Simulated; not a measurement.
# TlZr2Sb3, PBE: a self-consistent calculation at fixed positions

Program: an electronic-structure code (development build), plane waves with its own PAW datasets. The cell is a known structure type with other elements put in, at an estimated volume. It was generated, and needn't be a real material.

## Input

Lengths are in Å, energies in eV and positions fractional. Keys for the starting density, mixing and convergence are left out.

```yaml
crystal:
  lattice:
    - [4.092762, 0.0, 0.0]
    - [0.0, 4.092762, 0.0]
    - [0.0, 0.0, 9.033387]
  atoms:
    - { symbol: Tl, position: [0.0, 0.0, 0.0] }
    - { symbol: Zr, position: [0.0, 0.5, 0.7365] }
    - { symbol: Zr, position: [0.5, 0.0, 0.2635] }
    - { symbol: Sb, position: [0.5, 0.5, 0.0] }
    - { symbol: Sb, position: [0.0, 0.5, 0.3835] }
    - { symbol: Sb, position: [0.5, 0.0, 0.6165] }
kpoints:
  mp_grid: { grid: [5, 5, 2], shift: [0.5, 0.5, 0.0] }
magnetization:
  spin_polarized: false
scf:
  occupations: { method: fermi_dirac }
  lower_state_search: "off"
hamiltonian:
  pseudopotentials: { kind: paw }
  xc: pbe
basis:
  ecutwfc: 420
```

## Result

- Free energy: -39267.4969 eV per cell, -6544.5828 eV per atom (its zero depends on the PAW datasets)
- Energy extrapolated to zero smearing: -39267.4478 eV per cell
- Valence electrons: 82
- k-points at the start of the run: 12
- Spin: not polarised

Electrons near each atom are the smooth valence density's integral over a sphere (radii in Å: Tl 1.40, Zr 1.40, Sb 1.40). The spheres may overlap, only waves up to 11 Å⁻¹ are summed, and the values aren't ionic charges.

| Atom | Electrons |
|---|---|
| Tl 1 | 11.51 |
| Zr 2 | 9.90 |
| Zr 3 | 9.90 |
| Sb 4 | 13.23 |
| Sb 5 | 13.10 |
| Sb 6 | 13.10 |

Long-wave Fourier components of the smooth valence density, as its integral over the cell times exp(-iG·r), in electrons:

| h k l | d, Å | Re | Im |
|---|---|---|---|
| 0 0 1 | 9.033 | 3.28 | 0.00 |
| 0 0 2 | 4.517 | 6.90 | 0.00 |
| 0 1 0 | 4.093 | -1.93 | 0.00 |
| 1 0 0 | 4.093 | -1.93 | 0.00 |
| 0 1 1 | 3.728 | -1.95 | -0.62 |
| 0 1 -1 | 3.728 | -1.95 | 0.62 |
| 1 0 1 | 3.728 | -1.95 | 0.62 |
| 1 0 -1 | 3.728 | -1.95 | -0.62 |
| 0 1 2 | 3.033 | -1.99 | -15.8 |
| 0 1 -2 | 3.033 | -1.99 | 15.8 |
| 1 0 2 | 3.033 | -1.99 | 15.8 |
| 1 0 -2 | 3.033 | -1.99 | -15.8 |
| 0 0 3 | 3.011 | 29.1 | 0.00 |
| 1 1 0 | 2.894 | -13.1 | 0.00 |

This state isn't known to be the ground state.
